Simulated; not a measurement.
# Ti2Ge4, PBE: a self-consistent calculation at fixed positions

Program: an electronic-structure code (development build), plane waves with its own PAW datasets. The cell is strained, with displaced atoms. It was generated, and needn't be a real material.

## Input

Lengths are in Å, energies in eV and positions fractional. Keys for the starting density, mixing and convergence are left out.

```yaml
crystal:
  lattice:
    - [0.005704, 2.591246, 4.37418]
    - [0.094396, -2.569696, 4.361566]
    - [4.484761, 2.502323, 0.057929]
  atoms:
    - { symbol: Ti, position: [0.929367, 0.984771, 0.018155] }
    - { symbol: Ti, position: [0.231876, 0.285355, 0.461285] }
    - { symbol: Ge, position: [0.659175, 0.406423, 0.720097] }
    - { symbol: Ge, position: [0.310346, 0.670398, 0.340023] }
    - { symbol: Ge, position: [0.596634, 0.862912, 0.817965] }
    - { symbol: Ge, position: [0.973222, 0.462253, 0.107533] }
kpoints:
  mp_grid: { grid: [5, 5, 4], shift: [0.5, 0.5, 0.5] }
magnetization:
  spin_polarized: false
scf:
  occupations: { method: fermi_dirac }
  lower_state_search: "off"
hamiltonian:
  pseudopotentials: { kind: paw }
  xc: pbe
basis:
  ecutwfc: 420
```

## Result

- Free energy: -22178.8656 eV per cell, -3696.4776 eV per atom (its zero depends on the PAW datasets)
- Energy extrapolated to zero smearing: -22178.8146 eV per cell
- Valence electrons: 80
- k-points at the start of the run: 50
- Spin: not polarised

Electrons near each atom are the smooth valence density's integral over a sphere (radii in Å: Ti 1.40, Ge 1.40). The spheres may overlap, only waves up to 11 Å⁻¹ are summed, and the values aren't ionic charges.

| Atom | Electrons |
|---|---|
| Ti 1 | 10.96 |
| Ti 2 | 11.02 |
| Ge 3 | 13.27 |
| Ge 4 | 13.02 |
| Ge 5 | 13.34 |
| Ge 6 | 13.05 |

Long-wave Fourier components of the smooth valence density, as its integral over the cell times exp(-iG·r), in electrons:

| h k l | d, Å | Re | Im |
|---|---|---|---|
| 0 0 1 | 4.526 | 5.67 | 1.55 |
| 1 1 0 | 4.367 | -1.03 | -4.81 |
| 0 1 0 | 4.046 | -11.3 | 1.60 |
| 1 0 0 | 4.024 | 0.73 | 2.28 |
| 1 0 1 | 3.967 | -9.17 | 1.47 |
| 0 1 -1 | 3.917 | 6.77 | -1.65 |
| 1 1 1 | 3.179 | 1.04 | -2.25 |
| 1 1 -1 | 3.107 | -9.74 | 0.41 |
| 1 -1 1 | 2.579 | 3.46 | 9.35 |
| 0 1 1 | 2.543 | 9.40 | 11.0 |
| 1 0 -1 | 2.519 | 30.0 | 29.4 |
| 1 0 2 | 2.477 | 29.2 | -24.7 |
| 1 2 0 | 2.460 | -3.45 | 12.1 |
| 2 1 1 | 2.449 | -10.9 | 8.96 |

This state isn't known to be the ground state.
